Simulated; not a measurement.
# LiAuNi3Cr3As3, RPBE: a self-consistent calculation at fixed positions

Program: an electronic-structure code (development build), plane waves with its own PAW datasets. The cell is a stack of two films. It was generated, and needn't be a real material.

## Input

Lengths are in Å, energies in eV and positions fractional. Keys for the starting density, mixing and convergence are left out.

```yaml
crystal:
  lattice:
    - [3.197079, 0.003666, 0.030814]
    - [-0.005834, -5.135262, -0.030756]
    - [0.090084, 0.056502, 9.593853]
  atoms:
    - { symbol: Li, position: [0.752324, 0.069459, 0.073511] }
    - { symbol: Au, position: [0.264374, 0.57297, 0.129512] }
    - { symbol: Ni, position: [0.05327, 0.545065, 0.891263] }
    - { symbol: Ni, position: [0.091481, 0.925251, 0.711696] }
    - { symbol: Ni, position: [0.048074, 0.429814, 0.339541] }
    - { symbol: Cr, position: [0.544281, 0.245432, 0.881126] }
    - { symbol: Cr, position: [0.576491, 0.080936, 0.468917] }
    - { symbol: Cr, position: [0.574386, 0.559536, 0.572906] }
    - { symbol: As, position: [0.571473, 0.808591, 0.894367] }
    - { symbol: As, position: [0.05194, 0.300957, 0.63454] }
    - { symbol: As, position: [0.017945, 0.773818, 0.394153] }
kpoints:
  mp_grid: { grid: [6, 4, 2], shift: [0.0, 0.5, 0.0] }
magnetization:
  spin_polarized: false
scf:
  occupations: { method: fermi_dirac }
  lower_state_search: "off"
hamiltonian:
  pseudopotentials: { kind: paw }
  xc: rpbe
basis:
  ecutwfc: 420
```

## Result

- Free energy: -55628.5163 eV per cell, -5057.1378 eV per atom (its zero depends on the PAW datasets)
- Energy extrapolated to zero smearing: -55628.3088 eV per cell
- Valence electrons: 163
- k-points at the start of the run: 24
- Spin: not polarised

Electrons near each atom are the smooth valence density's integral over a sphere (radii in Å: Li 1.40, Au 1.40, Ni 1.38, Cr 1.40, As 1.40). The spheres may overlap, only waves up to 11 Å⁻¹ are summed, and the values aren't ionic charges.

| Atom | Electrons |
|---|---|
| Li 1 | 3.05 |
| Au 2 | 17.98 |
| Ni 3 | 18.77 |
| Ni 4 | 18.01 |
| Ni 5 | 18.60 |
| Cr 6 | 13.73 |
| Cr 7 | 13.64 |
| Cr 8 | 13.93 |
| As 9 | 15.01 |
| As 10 | 15.04 |
| As 11 | 15.28 |

Long-wave Fourier components of the smooth valence density, as its integral over the cell times exp(-iG·r), in electrons:

| h k l | d, Å | Re | Im |
|---|---|---|---|
| 0 0 1 | 9.592 | -9.83 | 21.9 |
| 0 1 0 | 5.135 | -25.7 | 9.97 |
| 0 0 2 | 4.796 | 6.28 | 24.1 |
| 0 1 -1 | 4.550 | -13.5 | -7.90 |
| 0 1 1 | 4.505 | -7.16 | 26.9 |
| 0 1 -2 | 3.526 | 3.40 | 0.79 |
| 0 1 2 | 3.485 | -8.59 | -0.96 |
| 0 0 3 | 3.197 | 0.16 | 8.39 |
| 1 0 0 | 3.197 | 21.3 | -15.1 |
| 1 0 1 | 3.050 | -17.6 | -9.65 |
| 1 0 -1 | 3.015 | -7.78 | -1.81 |
| 0 1 -3 | 2.729 | -8.59 | 19.9 |
| 1 -1 0 | 2.716 | -22.1 | 9.65 |
| 1 1 0 | 2.711 | -11.1 | 19.5 |

This state isn't known to be the ground state.
